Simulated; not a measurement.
# Pb2Bi2Cl2O4, r2SCAN: a self-consistent calculation at fixed positions

Program: an electronic-structure code (development build), plane waves with its own PAW datasets. The cell is a slab in vacuum. It was generated, and needn't be a real material.

## Input

Lengths are in Å, energies in eV and positions fractional. Keys for the starting density, mixing and convergence are left out.

```yaml
crystal:
  lattice:
    - [6.857711, 0.0, 0.0]
    - [2.367817, 5.186658, 0.0]
    - [0.0, 0.0, 21.22118491]
  atoms:
    - { symbol: Pb, position: [0.776518, 0.614232, 0.40814544] }
    - { symbol: Pb, position: [0.204013, 0.391328, 0.53441168] }
    - { symbol: Bi, position: [0.180127, 0.931181, 0.4042564] }
    - { symbol: Bi, position: [0.813564, 0.111224, 0.53732773] }
    - { symbol: Cl, position: [0.491698, 0.268319, 0.40054314] }
    - { symbol: Cl, position: [0.495223, 0.731002, 0.53721249] }
    - { symbol: O, position: [0.007899, 0.751456, 0.46831036] }
    - { symbol: O, position: [0.99615, 0.252854, 0.59945686] }
    - { symbol: O, position: [0.98975, 0.265052, 0.46773196] }
    - { symbol: O, position: [0.968923, 0.774388, 0.59819285] }
kpoints:
  mp_grid: { grid: [3, 4, 1], shift: [0.5, 0.5, 0.0] }
magnetization:
  spin_polarized: false
scf:
  occupations: { method: fermi_dirac }
  lower_state_search: "off"
hamiltonian:
  pseudopotentials: { kind: paw }
  xc: r2scan
efield:
  axis: 3
  dipole_correction: true
  amplitude: -0.185
basis:
  ecutwfc: 500
```

## Result

- Free energy: -53101.7805 eV per cell, -5310.1780 eV per atom (its zero depends on the PAW datasets)
- Energy extrapolated to zero smearing: -53101.6850 eV per cell
- Valence electrons: 96
- k-points at the start of the run: 6
- Spin: not polarised

Electrons near each atom are the smooth valence density's integral over a sphere (radii in Å: Pb 1.40, Bi 1.40, Cl 1.28, O 0.95). The spheres may overlap, only waves up to 11 Å⁻¹ are summed, and the values aren't ionic charges.

| Atom | Electrons |
|---|---|
| Pb 1 | 11.79 |
| Pb 2 | 11.86 |
| Bi 3 | 12.60 |
| Bi 4 | 12.69 |
| Cl 5 | 6.16 |
| Cl 6 | 6.11 |
| O 7 | 5.60 |
| O 8 | 5.45 |
| O 9 | 5.66 |
| O 10 | 5.42 |

Long-wave Fourier components of the smooth valence density, as the integral over the cell of the density times exp(-iG·r), in electrons:

| h k l | d, Å | Re | Im |
|---|---|---|---|
| 0 0 1 | 21.221 | -85.2 | -7.11 |
| 0 0 2 | 10.611 | 57.3 | 9.81 |
| 0 0 3 | 7.074 | -23.5 | -6.35 |
| 1 0 0 | 6.238 | 25.9 | 1.32 |
| 1 0 1 | 5.985 | -24.4 | 3.22 |
| 1 0 -1 | 5.985 | -22.0 | -5.58 |
| 1 0 2 | 5.378 | 17.9 | -5.44 |
| 1 0 -2 | 5.378 | 14.4 | 6.98 |
| 0 0 4 | 5.305 | -4.30 | -1.61 |
| 0 1 0 | 5.187 | 1.72 | -2.36 |
| 1 1 0 | 5.185 | 2.95 | -2.80 |
| 0 1 1 | 5.038 | 3.93 | 2.49 |
| 0 1 -1 | 5.038 | -6.19 | 3.50 |
| 1 1 1 | 5.037 | -8.21 | 1.36 |

This state isn't known to be the ground state.
